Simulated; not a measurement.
# LuPb6, PBE0: a self-consistent calculation at fixed positions

Program: an electronic-structure code (development build), plane waves with its own PAW datasets. The cell is a known structure type with other elements put in, at an estimated volume. It was generated, and needn't be a real material.

## Input

Lengths are in Å, energies in eV and positions fractional. Keys for the starting density, mixing and convergence are left out.

```yaml
crystal:
  lattice:
    - [6.165778, 0.0, 0.0]
    - [0.0, 6.165778, 0.0]
    - [0.0, 0.0, 6.165778]
  atoms:
    - { symbol: Lu, position: [0.0, 0.0, 0.0] }
    - { symbol: Pb, position: [0.5, 0.5, 0.207] }
    - { symbol: Pb, position: [0.5, 0.5, 0.793] }
    - { symbol: Pb, position: [0.207, 0.5, 0.5] }
    - { symbol: Pb, position: [0.793, 0.5, 0.5] }
    - { symbol: Pb, position: [0.5, 0.207, 0.5] }
    - { symbol: Pb, position: [0.5, 0.793, 0.5] }
kpoints:
  mp_grid: { grid: [2, 2, 2], shift: [0, 0, 0] }
magnetization:
  spin_polarized: false
scf:
  occupations: { method: fermi_dirac, width: 0.0466 }
hamiltonian:
  pseudopotentials: { kind: paw }
  xc: pbe0
basis:
  ecutwfc: 420
```

## Result

The hybrid ran on the mesh above. Its free energy and density were then corrected to a 3×3×3 mesh, by adding the change that a PBE run showed between the two meshes.

- Free energy: -86150.5233 eV per cell, -12307.2176 eV per atom (its zero depends on the PAW datasets)
- Valence electrons: 109
- k-points at the start of the run: 4
- Spin: not polarised

Electrons near each atom are the smooth valence density's integral over a sphere (radii in Å: Lu 1.40, Pb 1.40). The spheres may overlap, only waves up to 11 Å⁻¹ are summed, and the values aren't ionic charges.

| Atom | Electrons |
|---|---|
| Lu 1 | 22.46 |
| Pb 2 | 12.74 |
| Pb 3 | 12.74 |
| Pb 4 | 12.74 |
| Pb 5 | 12.74 |
| Pb 6 | 12.74 |
| Pb 7 | 12.74 |

Long-wave Fourier components of the smooth valence density, as its integral over the cell times exp(-iG·r), in electrons:

| h k l | d, Å | Re | Im |
|---|---|---|---|
| 0 0 1 | 6.166 | -18.7 | 0.00 |
| 0 1 0 | 6.166 | -18.7 | 0.00 |
| 1 0 0 | 6.166 | -18.7 | 0.00 |
| 0 1 1 | 4.360 | 29.5 | 0.00 |
| 0 1 -1 | 4.360 | 29.5 | 0.00 |
| 1 0 1 | 4.360 | 29.5 | 0.00 |
| 1 0 -1 | 4.360 | 29.5 | 0.00 |
| 1 1 0 | 4.360 | 29.5 | 0.00 |
| 1 -1 0 | 4.360 | 29.5 | 0.00 |
| 1 1 1 | 3.560 | 32.4 | 0.00 |
| 1 1 -1 | 3.560 | 32.4 | 0.00 |
| 1 -1 1 | 3.560 | 32.4 | 0.00 |
| 1 -1 -1 | 3.560 | 32.4 | 0.00 |
| 0 0 2 | 3.083 | 35.0 | 0.00 |

This state isn't known to be the ground state.
